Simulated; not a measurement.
# SnAu3Sb, PBEsol: a self-consistent calculation at fixed positions

Program: an electronic-structure code (development build), plane waves with its own PAW datasets. The cell is a known structure type with other elements put in, at an estimated volume. It was generated, and needn't be a real material.

## Input

Lengths are in Å, energies in eV and positions fractional. Keys for the starting density, mixing and convergence are left out.

```yaml
crystal:
  lattice:
    - [4.61944, 0.0, 0.0]
    - [0.0, 4.61944, 0.0]
    - [0.0, 0.0, 4.61944]
  atoms:
    - { symbol: Sn, position: [0.0, 0.0, 0.0] }
    - { symbol: Au, position: [0.0, 0.5, 0.5] }
    - { symbol: Au, position: [0.5, 0.0, 0.5] }
    - { symbol: Au, position: [0.5, 0.5, 0.0] }
    - { symbol: Sb, position: [0.5, 0.5, 0.5] }
kpoints:
  mp_grid: { grid: [4, 4, 4], shift: [0.0, 0.0, 0.0] }
magnetization:
  spin_polarized: false
scf:
  occupations: { method: fermi_dirac }
  lower_state_search: "off"
hamiltonian:
  pseudopotentials: { kind: paw }
  xc: pbesol
basis:
  ecutwfc: 420
```

## Result

- Free energy: -51372.6838 eV per cell, -10274.5368 eV per atom (its zero depends on the PAW datasets)
- Energy extrapolated to zero smearing: -51372.6304 eV per cell
- Valence electrons: 86
- k-points at the start of the run: 10
- Spin: not polarised

Electrons near each atom are the smooth valence density's integral over a sphere (radii in Å: Sn 1.40, Au 1.40, Sb 1.40). The spheres may overlap, only waves up to 11 Å⁻¹ are summed, and the values aren't ionic charges.

| Atom | Electrons |
|---|---|
| Sn 1 | 11.99 |
| Au 2 | 18.30 |
| Au 3 | 18.30 |
| Au 4 | 18.30 |
| Sb 5 | 14.71 |

Long-wave Fourier components of the smooth valence density, as its integral over the cell times exp(-iG·r), in electrons:

| h k l | d, Å | Re | Im |
|---|---|---|---|
| 0 0 1 | 4.619 | -16.2 | 0.00 |
| 0 1 0 | 4.619 | -16.2 | 0.00 |
| 1 0 0 | 4.619 | -16.2 | 0.00 |
| 0 1 1 | 3.266 | 5.54 | 0.00 |
| 0 1 -1 | 3.266 | 5.54 | 0.00 |
| 1 0 1 | 3.266 | 5.54 | 0.00 |
| 1 0 -1 | 3.266 | 5.54 | 0.00 |
| 1 1 0 | 3.266 | 5.54 | 0.00 |
| 1 -1 0 | 3.266 | 5.54 | 0.00 |
| 1 1 1 | 2.667 | 30.5 | 0.00 |
| 1 1 -1 | 2.667 | 30.5 | 0.00 |
| 1 -1 1 | 2.667 | 30.5 | 0.00 |
| 1 -1 -1 | 2.667 | 30.5 | 0.00 |
| 0 0 2 | 2.310 | 39.5 | 0.00 |

This state isn't known to be the ground state.
